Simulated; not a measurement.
# Li9Au6, r2SCAN: a self-consistent calculation at fixed positions

Program: an electronic-structure code (development build), plane waves with its own PAW datasets. The cell is a known structure type with other elements put in, then strained and with its atoms displaced. It was generated, and needn't be a real material.

## Input

Lengths are in Å, energies in eV and positions fractional. Keys for the starting density, mixing and convergence are left out.

```yaml
crystal:
  lattice:
    - [3.923976, 2.170916, 4.980685]
    - [-3.972636, 2.213984, 4.999355]
    - [0.012968, -4.492623, 5.038824]
  atoms:
    - { symbol: Li, position: [0.293659, 0.287636, 0.293838] }
    - { symbol: Li, position: [0.725292, 0.692045, 0.705108] }
    - { symbol: Au, position: [0.636184, 0.450375, 0.088988] }
    - { symbol: Au, position: [0.130683, 0.604398, 0.429336] }
    - { symbol: Au, position: [0.472278, 0.116604, 0.636719] }
    - { symbol: Au, position: [0.400607, 0.522811, 0.887482] }
    - { symbol: Au, position: [0.890523, 0.378352, 0.518548] }
    - { symbol: Au, position: [0.503895, 0.894149, 0.396511] }
    - { symbol: Li, position: [0.494662, 0.519998, 0.444168] }
    - { symbol: Li, position: [0.337846, 0.828294, 0.126486] }
    - { symbol: Li, position: [0.112924, 0.342743, 0.81405] }
    - { symbol: Li, position: [0.846165, 0.124114, 0.32787] }
    - { symbol: Li, position: [0.691288, 0.176157, 0.896096] }
    - { symbol: Li, position: [0.944173, 0.634888, 0.14977] }
    - { symbol: Li, position: [0.170958, 0.879561, 0.694791] }
kpoints:
  mp_grid: { grid: [3, 3, 3], shift: [0.0, 0.5, 0.5] }
magnetization:
  spin_polarized: false
scf:
  occupations: { method: fermi_dirac, width: 0.0192 }
  lower_state_search: "off"
hamiltonian:
  pseudopotentials: { kind: paw }
  xc: r2scan
basis:
  ecutwfc: 500
```

## Result

- Free energy: -80830.0310 eV per cell, -5388.6687 eV per atom (its zero depends on the PAW datasets)
- Energy extrapolated to zero smearing: -80830.0296 eV per cell
- Valence electrons: 141
- k-points at the start of the run: 14
- Spin: not polarised

Electrons near each atom are the smooth valence density's integral over a sphere (radii in Å: Li 1.40, Au 1.40). The spheres may overlap, only waves up to 11 Å⁻¹ are summed, and the values aren't ionic charges.

| Atom | Electrons |
|---|---|
| Li 1 | 3.10 |
| Li 2 | 2.94 |
| Au 3 | 18.20 |
| Au 4 | 18.12 |
| Au 5 | 17.95 |
| Au 6 | 18.15 |
| Au 7 | 18.08 |
| Au 8 | 17.98 |
| Li 9 | 3.33 |
| Li 10 | 2.83 |
| Li 11 | 2.73 |
| Li 12 | 2.70 |
| Li 13 | 2.84 |
| Li 14 | 2.75 |
| Li 15 | 2.72 |

Long-wave Fourier components of the smooth valence density, as its integral over the cell times exp(-iG·r), in electrons:

| h k l | d, Å | Re | Im |
|---|---|---|---|
| 0 1 0 | 6.211 | -33.8 | -5.12 |
| 1 0 0 | 6.142 | -32.7 | -2.07 |
| 0 0 1 | 6.140 | -28.9 | -1.47 |
| 1 0 1 | 5.061 | -8.73 | -1.98 |
| 0 1 1 | 5.056 | -4.11 | 2.76 |
| 1 1 1 | 5.006 | 30.8 | 1.53 |
| 1 1 0 | 4.957 | -0.67 | -2.30 |
| 1 -1 0 | 3.948 | -31.9 | -1.58 |
| 0 1 -1 | 3.899 | -29.1 | -4.43 |
| 1 0 -1 | 3.862 | -20.3 | 10.9 |
| 1 -1 1 | 3.333 | 44.4 | 0.92 |
| 1 -1 -1 | 3.308 | 40.2 | -13.8 |
| 1 1 2 | 3.294 | -6.54 | -4.78 |
| 1 2 1 | 3.286 | -17.9 | 0.87 |

This state isn't known to be the ground state.
